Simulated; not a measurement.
# La3Sn7Co2, r2SCAN: a self-consistent calculation at fixed positions

Program: an electronic-structure code (development build), plane waves with its own PAW datasets. The cell is a slab in vacuum. It was generated, and needn't be a real material.

## Input

Lengths are in Å, energies in eV and positions fractional. Keys for the starting density, mixing and convergence are left out.

```yaml
crystal:
  lattice:
    - [4.753363, 0.0, 0.0]
    - [2.416553, -13.603243, 0.0]
    - [0.0, 0.0, 15.29201]
  atoms:
    - { symbol: La, position: [0.225991, 0.63371, 0.222058] }
    - { symbol: La, position: [0.805731, 0.371201, 0.238478] }
    - { symbol: Sn, position: [0.087302, 0.818201, 0.084375] }
    - { symbol: Sn, position: [0.932705, 0.188944, 0.063383] }
    - { symbol: La, position: [0.438162, 0.002132, 0.071213] }
    - { symbol: Sn, position: [0.033435, 0.998789, 0.215055] }
    - { symbol: Sn, position: [0.253229, 0.438104, 0.074813] }
    - { symbol: Sn, position: [0.724854, 0.537356, 0.085142] }
    - { symbol: Sn, position: [0.392774, 0.192818, 0.24249] }
    - { symbol: Sn, position: [0.606285, 0.811683, 0.21628] }
    - { symbol: Co, position: [0.36983, 0.257354, 0.078318] }
    - { symbol: Co, position: [0.607336, 0.733589, 0.082128] }
kpoints:
  mp_grid: { grid: [4, 2, 1], shift: [0.5, 0.5, 0.0] }
magnetization:
  spin_polarized: false
scf:
  occupations: { method: fermi_dirac, width: 0.0613 }
  lower_state_search: "off"
hamiltonian:
  pseudopotentials: { kind: paw }
  xc: r2scan
basis:
  ecutwfc: 500
```

## Result

- Free energy: -71323.7582 eV per cell, -5943.6465 eV per atom (its zero depends on the PAW datasets)
- Energy extrapolated to zero smearing: -71323.6793 eV per cell
- Valence electrons: 165
- k-points at the start of the run: 4
- Spin: not polarised

Electrons near each atom are the smooth valence density's integral over a sphere (radii in Å: La 1.40, Sn 1.40, Co 1.39). The spheres may overlap, only waves up to 11 Å⁻¹ are summed, and the values aren't ionic charges.

| Atom | Electrons |
|---|---|
| La 1 | 8.15 |
| La 2 | 8.12 |
| Sn 3 | 12.32 |
| Sn 4 | 12.27 |
| La 5 | 8.20 |
| Sn 6 | 12.17 |
| Sn 7 | 12.36 |
| Sn 8 | 12.38 |
| Sn 9 | 12.14 |
| Sn 10 | 12.33 |
| Co 11 | 16.58 |
| Co 12 | 16.63 |

Long-wave Fourier components of the smooth valence density, as its integral over the cell times exp(-iG·r), in electrons:

| h k l | d, Å | Re | Im |
|---|---|---|---|
| 0 0 1 | 15.292 | 96.3 | -107 |
| 0 1 0 | 13.603 | 2.33 | -2.28 |
| 0 1 1 | 10.164 | -3.02 | -5.43 |
| 0 1 -1 | 10.164 | -4.40 | 4.70 |
| 0 0 2 | 7.646 | -1.66 | -92.5 |
| 0 2 0 | 6.802 | -27.3 | 2.56 |
| 0 1 2 | 6.665 | -5.53 | -0.79 |
| 0 1 -2 | 6.665 | -16.7 | -6.18 |
| 0 2 1 | 6.215 | -15.5 | 18.2 |
| 0 2 -1 | 6.215 | -19.7 | -14.5 |
| 0 0 3 | 5.097 | -12.2 | -39.2 |
| 0 2 2 | 5.082 | -1.37 | 15.6 |
| 0 2 -2 | 5.082 | -7.87 | -16.5 |
| 0 1 3 | 4.773 | -3.09 | 2.58 |

This state isn't known to be the ground state.
